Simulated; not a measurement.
# Si2Os2Sm, r2SCAN: a self-consistent calculation at fixed positions

Program: an electronic-structure code (development build), plane waves with its own PAW datasets. The cell is a known structure type with other elements put in, at an estimated volume. It was generated, and needn't be a real material.

## Input

Lengths are in Å, energies in eV and positions fractional. Keys for the starting density, mixing and convergence are left out.

```yaml
crystal:
  lattice:
    - [0.0, 4.204928, 0.0]
    - [4.204928, 0.0, 0.0]
    - [2.102464, 2.102464, -4.988347]
  atoms:
    - { symbol: Si, position: [0.375, 0.375, 0.25] }
    - { symbol: Si, position: [0.625, 0.625, 0.75] }
    - { symbol: Os, position: [0.75, 0.25, 0.5] }
    - { symbol: Os, position: [0.25, 0.75, 0.5] }
    - { symbol: Sm, position: [0.0, 0.0, 0.0] }
kpoints:
  mp_grid: { grid: [5, 5, 4], shift: [0.5, 0.5, 0.5] }
magnetization:
  spin_polarized: false
scf:
  occupations: { method: fermi_dirac, width: 0.0128 }
  lower_state_search: standard
hamiltonian:
  pseudopotentials: { kind: paw }
  xc: r2scan
basis:
  ecutwfc: 500
```

## Result

- Free energy: -32330.0611 eV per cell, -6466.0122 eV per atom (its zero depends on the PAW datasets)
- Energy extrapolated to zero smearing: -32330.0597 eV per cell
- Valence electrons: 56
- k-points at the start of the run: 50 (the crystal's symmetry wasn't imposed)
- Spin: not polarised

Electrons near each atom are the smooth valence density's integral over a sphere (radii in Å: Si 1.40, Os 1.40, Sm 1.40). The spheres may overlap, only waves up to 11 Å⁻¹ are summed, and the values aren't ionic charges.

| Atom | Electrons |
|---|---|
| Si 1 | 3.92 |
| Si 2 | 3.92 |
| Os 3 | 15.02 |
| Os 4 | 15.02 |
| Sm 5 | 13.67 |

Long-wave Fourier components of the smooth valence density, as its integral over the cell times exp(-iG·r), in electrons:

| h k l | d, Å | Re | Im |
|---|---|---|---|
| 0 0 1 | 4.988 | -13.6 | 0.00 |
| 0 1 0 | 3.875 | 8.05 | 0.00 |
| 0 1 1 | 3.875 | 8.05 | 0.00 |
| 1 0 0 | 3.875 | 8.04 | 0.00 |
| 1 0 1 | 3.875 | 8.04 | 0.00 |
| 1 1 1 | 2.973 | -7.41 | 0.00 |
| 1 -1 0 | 2.973 | -7.41 | 0.00 |
| 0 1 2 | 2.608 | 8.39 | 0.00 |
| 0 1 -1 | 2.608 | 8.39 | 0.00 |
| 1 0 2 | 2.608 | 8.39 | 0.00 |
| 1 0 -1 | 2.608 | 8.39 | 0.00 |
| 1 1 0 | 2.554 | 22.3 | 0.00 |
| 1 1 2 | 2.554 | 22.3 | 0.00 |
| 1 -1 1 | 2.554 | 22.3 | 0.00 |

This state isn't known to be the ground state.
